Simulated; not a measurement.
# NiO2H2, HSE06: a self-consistent calculation at fixed positions

Program: an electronic-structure code (development build), plane waves with its own PAW datasets. The cell is strained, with displaced atoms. It was generated, and needn't be a real material.

## Input

Lengths are in Å, energies in eV and positions fractional. Keys for the starting density, mixing and convergence are left out.

```yaml
crystal:
  lattice:
    - [3.131927, -0.014125, 0.002355]
    - [-1.578196, 2.749304, 0.014565]
    - [0.003468, 0.026776, 4.596946]
  atoms:
    - { symbol: Ni, position: [0.004284, 0.020304, 0.003575], spin: 2.0 }
    - { symbol: O, position: [0.352891, 0.687877, 0.209755], spin: 0.0 }
    - { symbol: O, position: [0.664978, 0.337896, 0.790873], spin: 0.0 }
    - { symbol: H, position: [0.302297, 0.636712, 0.463591], spin: 0.0 }
    - { symbol: H, position: [0.656705, 0.324899, 0.543103], spin: 0.0 }
kpoints:
  mp_grid: { grid: [7, 7, 4], shift: [0, 0, 0] }
magnetization:
  spin_polarized: true
scf:
  occupations: { method: fermi_dirac }
hamiltonian:
  pseudopotentials: { kind: paw }
  xc: hse06
basis:
  ecutwfc: 420
```

## Result

- Free energy: -7003.6459 eV per cell, -1400.7292 eV per atom (its zero depends on the PAW datasets)
- Energy extrapolated to zero smearing: -7003.6459 eV per cell
- Valence electrons: 32
- k-points at the start of the run: 99
- Spin: collinear
- Total spin moment of the cell: about 2.0 μB

Electrons near each atom are the smooth valence density's integral over a sphere (radii in Å: Ni 1.38, O 0.95, H 0.66). The spheres may overlap, only waves up to 11 Å⁻¹ are summed, and the values aren't ionic charges. The spin moments are the program's own, from other spheres that don't overlap.

| Atom | Electrons | Spin moment, μB |
|---|---|---|
| Ni 1 | 17.71 | 1.71 |
| O 2 | 5.75 | 0.08 |
| O 3 | 5.77 | 0.07 |
| H 4 | 0.67 | 0.00 |
| H 5 | 0.71 | 0.00 |

Long-wave Fourier components of the smooth valence density, as its integral over the cell times exp(-iG·r), in electrons:

| h k l | d, Å | Re | Im |
|---|---|---|---|
| 0 0 1 | 4.597 | 16.9 | -0.32 |
| 0 1 0 | 2.742 | 8.48 | -1.39 |
| 1 -1 0 | 2.730 | 8.27 | 1.18 |
| 1 0 0 | 2.709 | 7.78 | -0.13 |
| 0 1 1 | 2.367 | 17.8 | -2.18 |
| 1 -1 -1 | 2.352 | 4.80 | 1.28 |
| 0 1 -1 | 2.343 | 4.81 | -0.65 |
| 1 -1 1 | 2.343 | 17.6 | 1.03 |
| 1 0 1 | 2.341 | 5.02 | -0.18 |
| 1 0 -1 | 2.327 | 17.1 | -0.25 |
| 0 0 2 | 2.298 | 5.84 | -0.52 |
| 0 1 2 | 1.772 | 12.9 | -2.00 |
| 1 -1 -2 | 1.762 | 9.35 | 1.37 |
| 1 0 2 | 1.759 | 9.85 | -0.70 |

This state isn't known to be the ground state.
